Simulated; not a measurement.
# Cd2O2Cl2H2, r2SCAN: a self-consistent calculation at fixed positions

Program: an electronic-structure code (development build), plane waves with its own PAW datasets. The cell matches entry 1520991 of the Crystallography Open Database, at 1.035 times its volume per atom.

## Input

Lengths are in Å, energies in eV and positions fractional. Keys for the starting density, mixing and convergence are left out.

```yaml
crystal:
  lattice:
    - [3.707247, 0.0, 0.0]
    - [-1.853624, 3.21057, 0.0]
    - [0.0, 0.0, 10.348993]
  atoms:
    - { symbol: Cd, position: [0.3333, 0.6667, 0.00791] }
    - { symbol: Cd, position: [0.6666, 0.3333, 0.50791] }
    - { symbol: O, position: [0.0, 0.0, 0.0892] }
    - { symbol: O, position: [0.0, 0.0, 0.5892] }
    - { symbol: Cl, position: [0.3333, 0.6667, 0.3433] }
    - { symbol: Cl, position: [0.6666, 0.3333, 0.8433] }
    - { symbol: H, position: [0.0, 0.0, 0.18] }
    - { symbol: H, position: [0.0, 0.0, 0.68] }
kpoints:
  mp_grid: { grid: [6, 6, 2], shift: [0.0, 0.0, 0.0] }
magnetization:
  spin_polarized: false
scf:
  occupations: { method: fermi_dirac }
  lower_state_search: "off"
hamiltonian:
  pseudopotentials: { kind: paw }
  xc: r2scan
basis:
  ecutwfc: 500
```

## Result

- Free energy: -19877.4822 eV per cell, -2484.6853 eV per atom (its zero depends on the PAW datasets)
- Energy extrapolated to zero smearing: -19877.4822 eV per cell
- Valence electrons: 68
- k-points at the start of the run: 26
- Spin: not polarised

Electrons near each atom are the smooth valence density's integral over a sphere (radii in Å: Cd 1.40, O 0.95, Cl 1.28, H 0.66). The spheres may overlap, only waves up to 11 Å⁻¹ are summed, and the values aren't ionic charges.

| Atom | Electrons |
|---|---|
| Cd 1 | 18.56 |
| Cd 2 | 18.56 |
| O 3 | 5.86 |
| O 4 | 5.86 |
| Cl 5 | 6.24 |
| Cl 6 | 6.24 |
| H 7 | 1.13 |
| H 8 | 1.13 |

Long-wave Fourier components of the smooth valence density, as its integral over the cell times exp(-iG·r), in electrons:

| h k l | d, Å | Re | Im |
|---|---|---|---|
| 0 0 2 | 5.175 | 33.5 | -4.16 |
| 1 0 0 | 3.211 | -7.38 | -0.01 |
| 1 -1 0 | 3.211 | -7.38 | -0.01 |
| 0 1 0 | 3.211 | -7.37 | 0.00 |
| 1 0 1 | 3.066 | -6.39 | -20.1 |
| 1 0 -1 | 3.066 | 6.40 | -20.1 |
| 1 -1 1 | 3.066 | 6.39 | 20.1 |
| 1 -1 -1 | 3.066 | -6.40 | 20.1 |
| 0 1 1 | 3.066 | 6.39 | 20.1 |
| 0 1 -1 | 3.066 | -6.39 | 20.1 |
| 1 0 2 | 2.728 | -8.25 | -9.94 |
| 1 0 -2 | 2.728 | -8.25 | 9.93 |
| 1 -1 2 | 2.728 | -8.25 | -9.94 |
| 1 -1 -2 | 2.728 | -8.25 | 9.93 |

This state isn't known to be the ground state.
